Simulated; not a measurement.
# ClY, r2SCAN0: a self-consistent calculation at fixed positions

Program: an electronic-structure code (development build), plane waves with its own PAW datasets. The cell is a known structure type with other elements put in, at an estimated volume. It was generated, and needn't be a real material.

## Input

Lengths are in Å, energies in eV and positions fractional. Keys for the starting density, mixing and convergence are left out.

```yaml
crystal:
  lattice:
    - [0.0, 3.078329, 3.078329]
    - [3.078329, 0.0, 3.078329]
    - [3.078329, 3.078329, 0.0]
  atoms:
    - { symbol: Cl, position: [0.5, 0.5, 0.5] }
    - { symbol: "Y", position: [0.0, 0.0, 0.0] }
kpoints:
  mp_grid: { grid: [3, 3, 3], shift: [0, 0, 0] }
magnetization:
  spin_polarized: false
scf:
  occupations: { method: fermi_dirac }
hamiltonian:
  pseudopotentials: { kind: paw }
  xc: r2scan0
basis:
  ecutwfc: 500
```

## Result

The hybrid ran on the mesh above. Its free energy and density were then corrected to a 5×5×5 mesh, by adding the change that an r2SCAN run showed between the two meshes.

- Free energy: -4944.3117 eV per cell, -2472.1558 eV per atom (its zero depends on the PAW datasets)
- Valence electrons: 18
- k-points at the start of the run: 4
- Spin: not polarised

Electrons near each atom are the smooth valence density's integral over a sphere (radii in Å: Cl 1.28, Y 1.40). The spheres may overlap, only waves up to 11 Å⁻¹ are summed, and the values aren't ionic charges.

| Atom | Electrons |
|---|---|
| Cl 1 | 6.21 |
| Y 2 | 8.63 |

Long-wave Fourier components of the smooth valence density, as its integral over the cell times exp(-iG·r), in electrons:

| h k l | d, Å | Re | Im |
|---|---|---|---|
| 0 1 0 | 3.554 | 1.85 | 0.00 |
| 1 0 0 | 3.554 | 1.85 | 0.00 |
| 0 0 1 | 3.554 | 1.85 | 0.00 |
| 1 1 1 | 3.554 | 1.85 | 0.00 |
| 0 1 1 | 3.078 | 8.79 | 0.00 |
| 1 0 1 | 3.078 | 8.79 | 0.00 |
| 1 1 0 | 3.078 | 8.79 | 0.00 |
| 0 1 -1 | 2.177 | 5.22 | 0.00 |
| 1 0 -1 | 2.177 | 5.22 | 0.00 |
| 1 1 2 | 2.177 | 5.22 | 0.00 |
| 1 2 1 | 2.177 | 5.22 | 0.00 |
| 1 -1 0 | 2.177 | 5.22 | 0.00 |
| 2 1 1 | 2.177 | 5.22 | 0.00 |
| 0 2 1 | 1.856 | 1.45 | 0.00 |

This state isn't known to be the ground state.
